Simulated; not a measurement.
# Ba2Au4Sn3Ge, a composed functional: a self-consistent calculation at fixed positions

Program: an electronic-structure code (development build), plane waves with its own PAW datasets. The cell is a crystal's, with a point defect. It was generated, and needn't be a real material.

## Input

Lengths are in Å, energies in eV and positions fractional. Keys for the starting density, mixing and convergence are left out.

```yaml
crystal:
  lattice:
    - [4.527822, 0.058495, 0.070324]
    - [0.058495, 4.664036, 0.026268]
    - [0.164504, 0.061445, 10.768037]
  atoms:
    - { symbol: Ba, position: [0.247688, 0.274572, 0.766271] }
    - { symbol: Ba, position: [0.768749, 0.727152, 0.276819] }
    - { symbol: Au, position: [0.270028, 0.256986, 0.135617] }
    - { symbol: Au, position: [0.72182, 0.759913, 0.851926] }
    - { symbol: Au, position: [0.749491, 0.262117, 0.490726] }
    - { symbol: Au, position: [0.262852, 0.769707, 0.510103] }
    - { symbol: Sn, position: [0.212976, 0.269895, 0.372288] }
    - { symbol: Sn, position: [0.742798, 0.716405, 0.642845] }
    - { symbol: Sn, position: [0.795937, 0.317755, 0.989316] }
    - { symbol: Ge, position: [0.278511, 0.752884, 0.983378] }
kpoints:
  mp_grid: { grid: [4, 4, 2], shift: [0.0, 0.0, 0.5] }
magnetization:
  spin_polarized: false
scf:
  occupations: { method: fermi_dirac }
  lower_state_search: "off"
hamiltonian:
  pseudopotentials: { kind: paw }
  xc: { exchange: slater, correlation: lyp }
basis:
  ecutwfc: 420
```

## Result

- Free energy: -84092.1848 eV per cell, -8409.2185 eV per atom (its zero depends on the PAW datasets)
- Energy extrapolated to zero smearing: -84092.0938 eV per cell
- Valence electrons: 152
- k-points at the start of the run: 16
- Spin: not polarised

Electrons near each atom are the smooth valence density's integral over a sphere (radii in Å: Ba 1.40, Au 1.40, Sn 1.40, Ge 1.40). The spheres may overlap, only waves up to 11 Å⁻¹ are summed, and the values aren't ionic charges.

| Atom | Electrons |
|---|---|
| Ba 1 | 7.46 |
| Ba 2 | 7.42 |
| Au 3 | 17.93 |
| Au 4 | 18.31 |
| Au 5 | 18.03 |
| Au 6 | 17.95 |
| Sn 7 | 12.65 |
| Sn 8 | 12.75 |
| Sn 9 | 12.44 |
| Ge 10 | 12.92 |

Long-wave Fourier components of the smooth valence density, as its integral over the cell times exp(-iG·r), in electrons:

| h k l | d, Å | Re | Im |
|---|---|---|---|
| 0 0 1 | 10.764 | -4.96 | 4.20 |
| 0 0 2 | 5.382 | 32.5 | 7.31 |
| 0 1 0 | 4.663 | -8.69 | 1.55 |
| 1 0 0 | 4.525 | -2.09 | -1.05 |
| 0 1 1 | 4.295 | -32.1 | 0.62 |
| 0 1 -1 | 4.262 | 27.3 | 0.02 |
| 1 0 1 | 4.218 | -26.7 | -6.59 |
| 1 0 -1 | 4.127 | 22.4 | 0.18 |
| 0 0 3 | 3.588 | -14.8 | -0.11 |
| 0 1 2 | 3.543 | -7.61 | -0.79 |
| 1 0 2 | 3.517 | -10.3 | -2.56 |
| 0 1 -2 | 3.506 | 4.83 | -2.62 |
| 1 0 -2 | 3.413 | 10.2 | -6.99 |
| 1 1 0 | 3.289 | -8.49 | -13.3 |

This state isn't known to be the ground state.
